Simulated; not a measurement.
# As4Ge4, PBEsol: a self-consistent calculation at fixed positions

Program: an electronic-structure code (development build), plane waves with its own PAW datasets. The cell is disordered. It was generated, and needn't be a real material.

## Input

Lengths are in Å, energies in eV and positions fractional. Keys for the starting density, mixing and convergence are left out.

```yaml
crystal:
  lattice:
    - [5.596059, 0.091529, 0.329062]
    - [-0.49487, 5.114623, 0.131294]
    - [0.472077, 0.895793, 6.326081]
  atoms:
    - { symbol: As, position: [0.601809, 0.889448, 0.568241] }
    - { symbol: As, position: [0.205745, 0.084087, 0.817014] }
    - { symbol: As, position: [0.737453, 0.087738, 0.056433] }
    - { symbol: As, position: [0.913639, 0.586419, 0.134214] }
    - { symbol: Ge, position: [0.454667, 0.519238, 0.95666] }
    - { symbol: Ge, position: [0.429026, 0.400837, 0.413255] }
    - { symbol: Ge, position: [0.844413, 0.377429, 0.630653] }
    - { symbol: Ge, position: [0.259485, 0.926144, 0.273996] }
kpoints:
  mp_grid: { grid: [3, 4, 3], shift: [0.5, 0.5, 0.0] }
magnetization:
  spin_polarized: false
scf:
  occupations: { method: fermi_dirac }
  lower_state_search: "off"
hamiltonian:
  pseudopotentials: { kind: paw }
  xc: pbesol
basis:
  ecutwfc: 420
```

## Result

- Free energy: -36262.9537 eV per cell, -4532.8692 eV per atom (its zero depends on the PAW datasets)
- Energy extrapolated to zero smearing: -36262.8859 eV per cell
- Valence electrons: 116
- k-points at the start of the run: 18
- Spin: not polarised

Electrons near each atom are the smooth valence density's integral over a sphere (radii in Å: As 1.40, Ge 1.40). The spheres may overlap, only waves up to 11 Å⁻¹ are summed, and the values aren't ionic charges.

| Atom | Electrons |
|---|---|
| As 1 | 13.74 |
| As 2 | 13.73 |
| As 3 | 13.77 |
| As 4 | 13.77 |
| Ge 5 | 12.58 |
| Ge 6 | 12.61 |
| Ge 7 | 12.56 |
| Ge 8 | 12.58 |

Long-wave Fourier components of the smooth valence density, as its integral over the cell times exp(-iG·r), in electrons:

| h k l | d, Å | Re | Im |
|---|---|---|---|
| 0 0 1 | 6.257 | 5.70 | -3.22 |
| 1 0 0 | 5.527 | -13.4 | 4.22 |
| 0 1 0 | 5.050 | 1.29 | -6.86 |
| 1 0 1 | 4.486 | 6.95 | -0.17 |
| 0 1 1 | 4.303 | 11.4 | 3.57 |
| 1 -1 0 | 3.932 | -1.92 | -6.97 |
| 1 0 -1 | 3.867 | 13.0 | 1.11 |
| 0 1 -1 | 3.639 | -11.3 | -2.57 |
| 1 1 0 | 3.553 | 1.53 | -10.5 |
| 1 1 1 | 3.421 | 25.2 | 4.46 |
| 1 -1 -1 | 3.370 | 15.0 | -9.51 |
| 1 -1 1 | 3.290 | -6.57 | 4.41 |
| 0 0 2 | 3.128 | 9.31 | -10.0 |
| 1 0 2 | 2.914 | 18.4 | 3.64 |

This state isn't known to be the ground state.
